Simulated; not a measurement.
# F6ZrV, PBE +U: a self-consistent calculation at fixed positions

Program: an electronic-structure code (development build), plane waves with its own PAW datasets. The cell matches entry 1532182 of the Crystallography Open Database, at 1.035 times its volume per atom.

## Input

Lengths are in Å, energies in eV and positions fractional. Keys for the starting density, mixing and convergence are left out.

```yaml
crystal:
  lattice:
    - [0.0, 4.10766302, 4.10766302]
    - [4.10766302, 0.0, 4.10766302]
    - [4.10766302, 4.10766302, 0.0]
  atoms:
    - { symbol: F, position: [0.24575, 0.75425, 0.24575] }
    - { symbol: F, position: [0.24575, 0.75425, 0.75425] }
    - { symbol: F, position: [0.75425, 0.24575, 0.75425] }
    - { symbol: F, position: [0.75425, 0.24575, 0.24575] }
    - { symbol: F, position: [0.24575, 0.24575, 0.75425] }
    - { symbol: F, position: [0.75425, 0.75425, 0.24575] }
    - { symbol: Zr, position: [0.0, 0.0, 0.0] }
    - { symbol: V, position: [0.5, 0.5, 0.5], spin: 2, spin_axis: [-0.89132, -0.29929, 0.34056] }
kpoints:
  mp_grid: { grid: [4, 4, 4], shift: [0.0, 0.0, 0.0] }
magnetization:
  noncollinear: true
  spin_orbit: false
scf:
  occupations: { method: fermi_dirac }
hamiltonian:
  pseudopotentials: { kind: paw }
  xc: pbe
  hubbard:
    projectors: all-electron-ortho-atomic
    sites: [{ species: V, l: d, u_eff: 1.08 }]
basis:
  ecutwfc: 420
```

## Result

- Free energy: -11955.8603 eV per cell, -1494.4825 eV per atom (its zero depends on the PAW datasets)
- Energy extrapolated to zero smearing: -11955.8602 eV per cell
- Valence electrons: 67
- k-points at the start of the run: 36
- Spin: spinor wavefunctions
- Total spin moment of the cell: about (-2.7, -0.9, 1.0) μB

Electrons near each atom are the smooth valence density's integral over a sphere (radii in Å: F 0.96, Zr 1.40, V 1.40). The spheres may overlap, only waves up to 11 Å⁻¹ are summed, and the values aren't ionic charges. The spin moments are the program's own, under a smooth weight round each atom that overlaps its neighbours', so an atom can show some of a neighbour's spin and they needn't add up to the total.

| Atom | Electrons | Spin moment (x, y, z), μB |
|---|---|---|
| F 1 | 6.75 | -0.09, -0.03, 0.03 |
| F 2 | 6.75 | -0.09, -0.03, 0.03 |
| F 3 | 6.75 | -0.09, -0.03, 0.03 |
| F 4 | 6.75 | -0.09, -0.03, 0.03 |
| F 5 | 6.75 | -0.09, -0.03, 0.03 |
| F 6 | 6.75 | -0.09, -0.03, 0.03 |
| Zr 7 | 10.43 | -0.05, -0.01, 0.02 |
| V 8 | 12.11 | -2.14, -0.72, 0.82 |

Eigenvalues of the Hubbard occupation matrices (spin and orbital together):

- V 8 3d: 0.03 0.03 0.03 0.10 0.10 0.11 0.11 0.98 0.98 0.98

Long-wave Fourier components of the smooth valence density, as its integral over the cell times exp(-iG·r), in electrons:

| h k l | d, Å | Re | Im |
|---|---|---|---|
| 0 0 1 | 4.743 | -1.04 | 0.00 |
| 0 1 0 | 4.743 | -1.04 | 0.00 |
| 1 0 0 | 4.743 | -1.04 | 0.00 |
| 1 1 1 | 4.743 | -1.04 | 0.00 |
| 0 1 1 | 4.108 | 29.8 | 0.00 |
| 1 0 1 | 4.108 | 29.8 | 0.00 |
| 1 1 0 | 4.108 | 29.8 | 0.00 |
| 1 2 1 | 2.905 | 2.98 | 0.00 |
| 2 1 1 | 2.905 | 2.98 | 0.00 |
| 0 1 -1 | 2.905 | 2.98 | 0.00 |
| 1 0 -1 | 2.905 | 2.98 | 0.00 |
| 1 1 2 | 2.905 | 2.98 | 0.00 |
| 1 -1 0 | 2.905 | 2.98 | 0.00 |
| 1 1 -1 | 2.477 | -2.90 | 0.00 |

This state isn't known to be the ground state.
